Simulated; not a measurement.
# TaS2Pb, r2SCAN: a self-consistent calculation at fixed positions

Program: an electronic-structure code (development build), plane waves with its own PAW datasets. The cell is a known structure type with other elements put in, at an estimated volume. It was generated, and needn't be a real material.

## Input

Lengths are in Å, energies in eV and positions fractional. Keys for the starting density, mixing and convergence are left out.

```yaml
crystal:
  lattice:
    - [3.298965, 0.0, 0.0]
    - [-1.649482, 2.85699, 0.0]
    - [0.0, 0.0, 8.966662]
  atoms:
    - { symbol: Ta, position: [0.3333, 0.6667, 0.5] }
    - { symbol: S, position: [0.0, 0.0, 0.31] }
    - { symbol: S, position: [0.0, 0.0, 0.69] }
    - { symbol: Pb, position: [0.0, 0.0, 0.0] }
kpoints:
  mp_grid: { grid: [6, 6, 2], shift: [0.0, 0.0, 0.0] }
magnetization:
  spin_polarized: false
scf:
  occupations: { method: fermi_dirac }
  lower_state_search: "off"
hamiltonian:
  pseudopotentials: { kind: paw }
  xc: r2scan
basis:
  ecutwfc: 500
```

## Result

- Free energy: -23680.5077 eV per cell, -5920.1269 eV per atom (its zero depends on the PAW datasets)
- Energy extrapolated to zero smearing: -23680.4812 eV per cell
- Valence electrons: 39
- k-points at the start of the run: 26
- Spin: not polarised

Electrons near each atom are the smooth valence density's integral over a sphere (radii in Å: Ta 1.40, S 1.32, Pb 1.40). The spheres may overlap, only waves up to 11 Å⁻¹ are summed, and the values aren't ionic charges.

| Atom | Electrons |
|---|---|
| Ta 1 | 11.13 |
| S 2 | 5.47 |
| S 3 | 5.47 |
| Pb 4 | 12.01 |

Long-wave Fourier components of the smooth valence density, as the integral over the cell of the density times exp(-iG·r), in electrons:

| h k l | d, Å | Re | Im |
|---|---|---|---|
| 0 0 1 | 8.967 | -3.09 | 0.00 |
| 0 0 2 | 4.483 | 13.4 | 0.00 |
| 0 0 3 | 2.989 | 5.87 | 0.00 |
| 0 1 0 | 2.857 | 8.77 | 5.30 |
| 1 0 0 | 2.857 | 8.77 | -5.30 |
| 1 -1 0 | 2.857 | 8.77 | 5.30 |
| 0 1 1 | 2.722 | 7.96 | -4.96 |
| 0 1 -1 | 2.722 | 7.96 | -4.96 |
| 1 0 1 | 2.722 | 7.96 | 4.96 |
| 1 0 -1 | 2.722 | 7.96 | 4.96 |
| 1 -1 1 | 2.722 | 7.97 | -4.96 |
| 1 -1 -1 | 2.722 | 7.97 | -4.96 |
| 0 1 2 | 2.409 | 0.98 | 4.12 |
| 0 1 -2 | 2.409 | 0.98 | 4.12 |

This state isn't known to be the ground state.
